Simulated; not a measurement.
# Ti2Ba2O6, LDA +U: a self-consistent calculation at fixed positions

Program: an electronic-structure code (development build), plane waves with its own PAW datasets. The cell is a known structure type with other elements put in, at an estimated volume. It was generated, and needn't be a real material.

## Input

Lengths are in Å, energies in eV and positions fractional. Keys for the starting density, mixing and convergence are left out.

```yaml
crystal:
  lattice:
    - [4.11724, 0.0, 4.11724]
    - [0.0, 4.11724, 0.0]
    - [4.11724, 0.0, -4.11724]
  atoms:
    - { symbol: Ti, position: [0.0, 0.0, 0.0], spin: 1.0 }
    - { symbol: Ti, position: [0.5, 0.0, 0.5], spin: 1.0 }
    - { symbol: Ba, position: [0.0, 0.5, 0.5] }
    - { symbol: Ba, position: [0.5, 0.5, 0.0] }
    - { symbol: O, position: [0.25, 0.0, 0.25] }
    - { symbol: O, position: [0.75, 0.0, 0.75] }
    - { symbol: O, position: [0.0, 0.5, 0.0] }
    - { symbol: O, position: [0.5, 0.5, 0.5] }
    - { symbol: O, position: [0.25, 0.0, 0.75] }
    - { symbol: O, position: [0.75, 0.0, 0.25] }
kpoints:
  mp_grid: { grid: [3, 5, 3], shift: [0.0, 0.5, 0.0] }
magnetization:
  spin_polarized: true
scf:
  occupations: { method: gaussian, width: 0.0193 }
hamiltonian:
  pseudopotentials: { kind: paw }
  xc: lda
  hubbard:
    projectors: all-electron-ortho-atomic
    sites: [{ species: Ti, l: d, u: 1.84, j: 0.57 }]
    double_counting: amf
total_charge: 1
basis:
  ecutwfc: 420
```

## Result

- Free energy: -19816.2748 eV per cell, -1981.6275 eV per atom (its zero depends on the PAW datasets)
- Energy extrapolated to zero smearing: -19816.2745 eV per cell
- Valence electrons: 79
- k-points at the start of the run: 9
- Spin: collinear, with every site's spin moment under 0.01 μB

Electrons near each atom are the smooth valence density's integral over a sphere (radii in Å: Ti 1.40, Ba 1.40, O 0.95). The spheres may overlap, only waves up to 11 Å⁻¹ are summed, and the values aren't ionic charges.

| Atom | Electrons |
|---|---|
| Ti 1 | 11.24 |
| Ti 2 | 11.24 |
| Ba 3 | 7.33 |
| Ba 4 | 7.33 |
| O 5 | 5.55 |
| O 6 | 5.55 |
| O 7 | 5.55 |
| O 8 | 5.55 |
| O 9 | 5.55 |
| O 10 | 5.55 |

Long-wave Fourier components of the smooth valence density, as its integral over the cell times exp(-iG·r), in electrons:

| h k l | d, Å | Re | Im |
|---|---|---|---|
| 0 1 0 | 4.117 | 16.9 | 0.00 |
| 1 0 1 | 4.117 | 16.9 | 0.00 |
| 1 0 -1 | 4.117 | 16.9 | 0.00 |
| 0 0 2 | 2.911 | 11.6 | 0.00 |
| 1 1 1 | 2.911 | 11.6 | 0.00 |
| 1 1 -1 | 2.911 | 11.6 | 0.00 |
| 1 -1 1 | 2.911 | 11.6 | 0.00 |
| 1 -1 -1 | 2.911 | 11.6 | 0.00 |
| 2 0 0 | 2.911 | 11.6 | 0.00 |
| 0 1 2 | 2.377 | -14.4 | 0.00 |
| 0 1 -2 | 2.377 | -14.4 | 0.00 |
| 2 1 0 | 2.377 | -14.4 | 0.00 |
| 2 -1 0 | 2.377 | -14.4 | 0.00 |
| 0 2 0 | 2.059 | 30.6 | 0.00 |

This state isn't known to be the ground state.
